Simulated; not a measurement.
# CuGeS4Li2, revPBE with spin-orbit coupling: a self-consistent calculation at fixed positions

Program: an electronic-structure code (development build), plane waves with its own PAW datasets. The cell is a known structure type with other elements put in, at an estimated volume. It was generated, and needn't be a real material.

## Input

Lengths are in Å, energies in eV and positions fractional. Keys for the starting density, mixing and convergence are left out.

```yaml
crystal:
  lattice:
    - [-3.10544827, 3.10544827, 3.69483748]
    - [3.10544827, -3.10544827, 3.69483748]
    - [3.10544827, 3.10544827, -3.69483748]
  atoms:
    - { symbol: Cu, position: [0.0, 0.0, 0.0], spin: 1, spin_axis: [0.54109, 0.54109, -0.64378] }
    - { symbol: Ge, position: [0.5, 0.5, 0.0] }
    - { symbol: S, position: [0.4654, 0.4654, 0.606] }
    - { symbol: S, position: [0.5346, 0.1406, 0.0] }
    - { symbol: S, position: [0.8594, 0.8594, 0.394] }
    - { symbol: S, position: [0.1406, 0.5346, 0.0] }
    - { symbol: Li, position: [0.75, 0.25, 0.5] }
    - { symbol: Li, position: [0.25, 0.75, 0.5] }
kpoints:
  mp_grid: { grid: [4, 4, 4], shift: [0.5, 0.5, 0.5] }
magnetization:
  noncollinear: true
  spin_orbit: true
scf:
  occupations: { method: fermi_dirac }
hamiltonian:
  pseudopotentials: { kind: paw_fr }
  xc: revpbe
basis:
  ecutwfc: 420
```

## Result

- Free energy: -14960.0000 eV per cell, -1870.0000 eV per atom (its zero depends on the PAW datasets)
- Energy extrapolated to zero smearing: -14959.9160 eV per cell
- Valence electrons: 63
- k-points at the start of the run: 32
- Spin: spinor wavefunctions, with every site's spin moment under 0.01 μB

Electrons near each atom are the smooth valence density's integral over a sphere (radii in Å: Cu 1.40, Ge 1.40, S 1.32, Li 1.40). The spheres may overlap, only waves up to 11 Å⁻¹ are summed, and the values aren't ionic charges.

| Atom | Electrons |
|---|---|
| Cu 1 | 17.82 |
| Ge 2 | 13.95 |
| S 3 | 5.47 |
| S 4 | 5.47 |
| S 5 | 5.47 |
| S 6 | 5.47 |
| Li 7 | 3.15 |
| Li 8 | 3.15 |

Long-wave Fourier components of the smooth valence density, as its integral over the cell times exp(-iG·r), in electrons:

| h k l | d, Å | Re | Im |
|---|---|---|---|
| 1 0 0 | 4.755 | 2.14 | 0.00 |
| 0 1 0 | 4.755 | 2.14 | 0.00 |
| 0 1 -1 | 4.755 | 2.14 | 0.00 |
| 1 0 -1 | 4.755 | 2.14 | 0.00 |
| 0 0 1 | 4.392 | 25.1 | 0.00 |
| 1 -1 0 | 4.392 | 25.1 | 0.00 |
| 1 1 -1 | 3.695 | 15.7 | 0.00 |
| 1 -1 1 | 3.105 | 19.5 | 0.00 |
| 1 -1 -1 | 3.105 | 19.5 | 0.00 |
| 1 1 0 | 2.827 | 26.6 | 7.63 |
| 0 2 -1 | 2.827 | 26.6 | -7.63 |
| 1 1 -2 | 2.827 | 26.6 | 7.63 |
| 2 0 -1 | 2.827 | 26.6 | -7.63 |
| 0 1 1 | 2.600 | 5.81 | -4.08 |

This state isn't known to be the ground state.
